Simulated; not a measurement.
# Mg2, r2SCAN: a self-consistent calculation at fixed positions

Program: an electronic-structure code (development build), plane waves with its own PAW datasets. The system is an isolated atom, molecule or cluster in a periodic box.

## Input

Lengths are in Å, energies in eV and positions fractional. Keys for the starting density, mixing and convergence are left out.

```yaml
crystal:
  lattice:
    - [12.372513, 0.0, 0.0]
    - [0.0, 10.47189, 0.0]
    - [0.0, 0.0, 11.850365]
  atoms:
    - { symbol: Mg, position: [0.734894, 0.153291, 0.396445] }
    - { symbol: Mg, position: [0.96045, 0.222979, 0.545779] }
kpoints:
  mp_grid: { grid: [1, 1, 1], shift: [0.0, 0.0, 0.0] }
magnetization:
  spin_polarized: false
scf:
  occupations: { method: cold, width: 0.0271 }
  lower_state_search: "off"
hamiltonian:
  pseudopotentials: { kind: paw }
  xc: r2scan
basis:
  ecutwfc: 500
```

## Result

- Free energy: -3849.5105 eV per cell, -1924.7553 eV per atom (its zero depends on the PAW datasets)
- Energy extrapolated to zero smearing: -3849.5105 eV per cell
- Valence electrons: 20
- k-points at the start of the run: 1
- Spin: not polarised

Electrons near each atom are the smooth valence density's integral over a sphere (radii in Å: Mg 1.40). The spheres may overlap, only waves up to 11 Å⁻¹ are summed, and the values aren't ionic charges.

| Atom | Electrons |
|---|---|
| Mg 1 | 8.69 |
| Mg 2 | 8.69 |

Long-wave Fourier components of the smooth valence density, as its integral over the cell times exp(-iG·r), in electrons:

| h k l | d, Å | Re | Im |
|---|---|---|---|
| 1 0 0 | 12.373 | 8.44 | 12.0 |
| 0 0 1 | 11.850 | -16.9 | -3.10 |
| 0 1 0 | 10.472 | 7.07 | -17.3 |
| 1 0 1 | 8.558 | -2.98 | -6.45 |
| 1 0 -1 | 8.558 | -13.0 | -12.7 |
| 1 1 0 | 7.993 | 10.8 | -2.48 |
| 1 -1 0 | 7.993 | -8.82 | 13.8 |
| 0 1 1 | 7.847 | -7.71 | 12.0 |
| 0 1 -1 | 7.847 | -3.69 | 17.6 |
| 1 1 1 | 6.627 | -3.08 | 0.13 |
| 1 1 -1 | 6.627 | -14.9 | 6.39 |
| 1 -1 1 | 6.627 | 7.04 | -7.56 |
| 1 -1 -1 | 6.627 | 6.81 | -16.7 |
| 2 0 0 | 6.186 | -0.91 | 2.53 |

This state isn't known to be the ground state.
